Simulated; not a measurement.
# IrC3In, a composed functional: a self-consistent calculation at fixed positions

Program: an electronic-structure code (development build), plane waves with its own PAW datasets. The cell is a known structure type with other elements put in, at an estimated volume. It was generated, and needn't be a real material.

## Input

Lengths are in Å, energies in eV and positions fractional. Keys for the starting density, mixing and convergence are left out.

```yaml
crystal:
  lattice:
    - [3.866792, 0.0, 0.0]
    - [0.0, 3.866792, 0.0]
    - [0.0, 0.0, 3.866792]
  atoms:
    - { symbol: Ir, position: [0.5, 0.5, 0.5] }
    - { symbol: C, position: [0.5, 0.5, 0.0] }
    - { symbol: C, position: [0.0, 0.5, 0.5] }
    - { symbol: C, position: [0.5, 0.0, 0.5] }
    - { symbol: In, position: [0.0, 0.0, 0.0] }
kpoints:
  mp_grid: { grid: [3, 3, 3], shift: [0, 0, 0] }
magnetization:
  spin_polarized: false
scf:
  occupations: { method: cold, width: 0.0898 }
hamiltonian:
  pseudopotentials: { kind: paw }
  xc:
    exchange: pbe
    correlation: pbe
    exx: { coeff: 0.323, omega: 0.106 }
basis:
  ecutwfc: 420
```

## Result

The hybrid ran on the mesh above. Its free energy and density were then corrected to a 5×5×5 mesh, by adding the change that a PBE run showed between the two meshes.

- Free energy: -18281.3783 eV per cell, -3656.2757 eV per atom (its zero depends on the PAW datasets)
- Valence electrons: 42
- k-points at the start of the run: 4
- Spin: not polarised

Electrons near each atom are the smooth valence density's integral over a sphere (radii in Å: Ir 1.40, C 1.06, In 1.40). The spheres may overlap, only waves up to 11 Å⁻¹ are summed, and the values aren't ionic charges.

| Atom | Electrons |
|---|---|
| Ir 1 | 17.48 |
| C 2 | 3.84 |
| C 3 | 3.84 |
| C 4 | 3.84 |
| In 5 | 11.35 |

Long-wave Fourier components of the smooth valence density, as its integral over the cell times exp(-iG·r), in electrons:

| h k l | d, Å | Re | Im |
|---|---|---|---|
| 0 0 1 | 3.867 | -5.83 | 0.00 |
| 0 1 0 | 3.867 | -5.83 | 0.00 |
| 1 0 0 | 3.867 | -5.83 | 0.00 |
| 0 1 1 | 2.734 | 13.8 | 0.00 |
| 0 1 -1 | 2.734 | 13.8 | 0.00 |
| 1 0 1 | 2.734 | 13.8 | 0.00 |
| 1 0 -1 | 2.734 | 13.8 | 0.00 |
| 1 1 0 | 2.734 | 13.8 | 0.00 |
| 1 -1 0 | 2.734 | 13.8 | 0.00 |
| 1 1 1 | 2.232 | 3.10 | 0.00 |
| 1 1 -1 | 2.232 | 3.10 | 0.00 |
| 1 -1 1 | 2.232 | 3.10 | 0.00 |
| 1 -1 -1 | 2.232 | 3.10 | 0.00 |
| 0 0 2 | 1.933 | 13.0 | 0.00 |

This state isn't known to be the ground state.
